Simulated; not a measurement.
# LuKS2, PBEsol: a self-consistent calculation at fixed positions

Program: an electronic-structure code (development build), plane waves with its own PAW datasets. The cell is strained, with displaced atoms. It was generated, and needn't be a real material.

## Input

Lengths are in Å, energies in eV and positions fractional. Keys for the starting density, mixing and convergence are left out.

```yaml
crystal:
  lattice:
    - [3.974628, -0.063068, 0.030196]
    - [-2.041933, 3.514142, -0.054508]
    - [-1.949774, 1.108393, 7.473598]
  atoms:
    - { symbol: Lu, position: [0.50112, 0.566974, 0.504255] }
    - { symbol: K, position: [0.102244, 0.024659, 0.994132] }
    - { symbol: S, position: [0.15856, 0.789483, 0.680761] }
    - { symbol: S, position: [0.814999, 0.266764, 0.308706] }
kpoints:
  mp_grid: { grid: [5, 5, 3], shift: [0.0, 0.0, 0.5] }
magnetization:
  spin_polarized: false
scf:
  occupations: { method: fermi_dirac }
  lower_state_search: "off"
hamiltonian:
  pseudopotentials: { kind: paw }
  xc: pbesol
basis:
  ecutwfc: 420
```

## Result

- Free energy: -17904.2883 eV per cell, -4476.0721 eV per atom (its zero depends on the PAW datasets)
- Energy extrapolated to zero smearing: -17904.2883 eV per cell
- Valence electrons: 46
- k-points at the start of the run: 38
- Spin: not polarised

Electrons near each atom are the smooth valence density's integral over a sphere (radii in Å: Lu 1.40, K 1.40, S 1.32). The spheres may overlap, only waves up to 11 Å⁻¹ are summed, and the values aren't ionic charges.

| Atom | Electrons |
|---|---|
| Lu 1 | 22.93 |
| K 2 | 7.85 |
| S 3 | 5.45 |
| S 4 | 5.37 |

Long-wave Fourier components of the smooth valence density, as its integral over the cell times exp(-iG·r), in electrons:

| h k l | d, Å | Re | Im |
|---|---|---|---|
| 0 0 1 | 7.500 | -19.4 | 0.74 |
| 0 0 2 | 3.750 | 19.9 | -0.93 |
| 0 1 0 | 3.451 | -10.8 | 6.60 |
| 1 -1 -1 | 3.444 | -12.8 | -10.9 |
| 1 0 0 | 3.367 | -10.7 | -2.96 |
| 1 -1 0 | 3.363 | 16.4 | 3.33 |
| 0 1 1 | 3.304 | 15.9 | -7.65 |
| 1 0 -1 | 3.257 | 16.1 | -3.39 |
| 0 1 -1 | 2.990 | 25.5 | -8.54 |
| 1 -1 -2 | 2.939 | 24.3 | 5.99 |
| 1 0 1 | 2.915 | 24.0 | -2.99 |
| 1 -1 1 | 2.794 | -7.31 | -7.19 |
| 0 1 2 | 2.724 | -6.89 | 6.71 |
| 1 0 -2 | 2.713 | -11.4 | -3.73 |

This state isn't known to be the ground state.
